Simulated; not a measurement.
# PbTiO3, HSE06: a self-consistent calculation at fixed positions

Program: an electronic-structure code (development build), plane waves with its own PAW datasets. The cell is strained, with displaced atoms. It was generated, and needn't be a real material.

## Input

Lengths are in Å, energies in eV and positions fractional. Keys for the starting density, mixing and convergence are left out.

```yaml
crystal:
  lattice:
    - [3.906362, -0.041664, -0.013303]
    - [-0.043862, 4.199632, 0.013933]
    - [-0.012887, 0.012821, 3.779492]
  atoms:
    - { symbol: Pb, position: [0.988697, 0.955255, 0.98176] }
    - { symbol: Ti, position: [0.464655, 0.506599, 0.453023], spin: 1.0 }
    - { symbol: O, position: [0.519433, 0.505404, 0.977044] }
    - { symbol: O, position: [0.504036, 0.967954, 0.511494] }
    - { symbol: O, position: [0.961366, 0.469077, 0.5395] }
kpoints:
  mp_grid: { grid: [3, 3, 3], shift: [0, 0, 0] }
magnetization:
  spin_polarized: true
scf:
  occupations: { method: fermi_dirac }
hamiltonian:
  pseudopotentials: { kind: paw }
  xc: hse06
basis:
  ecutwfc: 420
```

## Result

The hybrid ran on the mesh above. Its free energy and density were then corrected to a 5×4×5 mesh, by adding the change that a PBE run showed between the two meshes.

- Free energy: -16114.1076 eV per cell, -3222.8215 eV per atom (its zero depends on the PAW datasets)
- Valence electrons: 44
- k-points at the start of the run: 14
- Spin: collinear, with every site's spin moment under 0.01 μB

Electrons near each atom are the smooth valence density's integral over a sphere (radii in Å: Pb 1.40, Ti 1.40, O 0.95). The spheres may overlap, only waves up to 11 Å⁻¹ are summed, and the values aren't ionic charges.

| Atom | Electrons |
|---|---|
| Pb 1 | 11.77 |
| Ti 2 | 11.86 |
| O 3 | 5.79 |
| O 4 | 5.68 |
| O 5 | 5.73 |

Long-wave Fourier components of the smooth valence density, as the integral over the cell of the density times exp(-iG·r), in electrons:

| h k l | d, Å | Re | Im |
|---|---|---|---|
| 0 1 0 | 4.199 | -4.71 | 3.29 |
| 1 0 0 | 3.906 | -4.23 | 0.79 |
| 0 0 1 | 3.779 | -3.89 | 0.94 |
| 1 -1 0 | 2.890 | 9.31 | 0.72 |
| 1 1 0 | 2.830 | 9.32 | 0.29 |
| 0 1 1 | 2.818 | 8.68 | 3.08 |
| 0 1 -1 | 2.800 | 8.65 | 0.34 |
| 1 0 -1 | 2.725 | 9.61 | -1.48 |
| 1 0 1 | 2.707 | 7.98 | 3.95 |
| 1 -1 -1 | 2.307 | 10.2 | -1.88 |
| 1 -1 1 | 2.285 | 11.2 | -5.07 |
| 1 1 -1 | 2.266 | 9.33 | 3.99 |
| 1 1 1 | 2.265 | 10.5 | 0.84 |
| 0 2 0 | 2.099 | 18.3 | 4.37 |

This state isn't known to be the ground state. A hybrid can settle in a wrong state on a partly filled d or f shell, so these values are doubtful.
